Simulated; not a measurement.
# As4Ag2Nd2, r2SCAN: a self-consistent calculation at fixed positions

Program: an electronic-structure code (development build), plane waves with its own PAW datasets. The cell matches entry 1509202 of the Crystallography Open Database, at 0.980 times its volume per atom.

## Input

Lengths are in Å, energies in eV and positions fractional. Keys for the starting density, mixing and convergence are left out.

```yaml
crystal:
  lattice:
    - [3.984753, 0.0, 0.0]
    - [0.0, 4.023984, 0.0]
    - [0.0, 0.0, 10.429622]
  atoms:
    - { symbol: As, position: [0.25, 0.25, 0.1793] }
    - { symbol: As, position: [0.75, 0.75, 0.8207] }
    - { symbol: Ag, position: [0.25, 0.75, 0.0001] }
    - { symbol: Ag, position: [0.75, 0.25, 0.9999] }
    - { symbol: Nd, position: [0.25, 0.25, 0.7301] }
    - { symbol: Nd, position: [0.75, 0.75, 0.2699] }
    - { symbol: As, position: [0.25, 0.75, 0.4955] }
    - { symbol: As, position: [0.75, 0.25, 0.5045] }
kpoints:
  mp_grid: { grid: [5, 5, 2], shift: [0.0, 0.0, 0.5] }
magnetization:
  spin_polarized: false
scf:
  occupations: { method: fermi_dirac }
  lower_state_search: standard
hamiltonian:
  pseudopotentials: { kind: paw }
  xc: r2scan
basis:
  ecutwfc: 500
```

## Result

- Free energy: -49358.1019 eV per cell, -6169.7627 eV per atom (its zero depends on the PAW datasets)
- Energy extrapolated to zero smearing: -49357.7539 eV per cell
- Valence electrons: 126
- k-points at the start of the run: 25 (the crystal's symmetry wasn't imposed)
- Spin: not polarised

Electrons near each atom are the smooth valence density's integral over a sphere (radii in Å: As 1.40, Ag 1.40, Nd 1.40). The spheres may overlap, only waves up to 11 Å⁻¹ are summed, and the values aren't ionic charges.

| Atom | Electrons |
|---|---|
| As 1 | 14.22 |
| As 2 | 14.22 |
| Ag 3 | 18.20 |
| Ag 4 | 18.20 |
| Nd 5 | 11.52 |
| Nd 6 | 11.52 |
| As 7 | 13.97 |
| As 8 | 13.97 |

Long-wave Fourier components of the smooth valence density, as its integral over the cell times exp(-iG·r), in electrons:

| h k l | d, Å | Re | Im |
|---|---|---|---|
| 0 0 1 | 10.430 | 16.9 | 0.00 |
| 0 0 2 | 5.215 | 21.9 | 0.00 |
| 0 1 1 | 3.754 | -3.66 | 0.00 |
| 0 1 -1 | 3.754 | 3.66 | 0.00 |
| 1 0 1 | 3.722 | -5.06 | 0.00 |
| 1 0 -1 | 3.722 | 5.06 | 0.00 |
| 0 0 3 | 3.477 | -9.81 | 0.00 |
| 0 1 2 | 3.186 | -20.9 | 0.00 |
| 0 1 -2 | 3.186 | 20.9 | 0.00 |
| 1 0 2 | 3.166 | -18.5 | 0.00 |
| 1 0 -2 | 3.166 | 18.5 | 0.00 |
| 1 1 0 | 2.831 | 12.3 | 0.00 |
| 1 -1 0 | 2.831 | -12.3 | 0.00 |
| 1 1 1 | 2.732 | -2.00 | -0.01 |

This state isn't known to be the ground state.
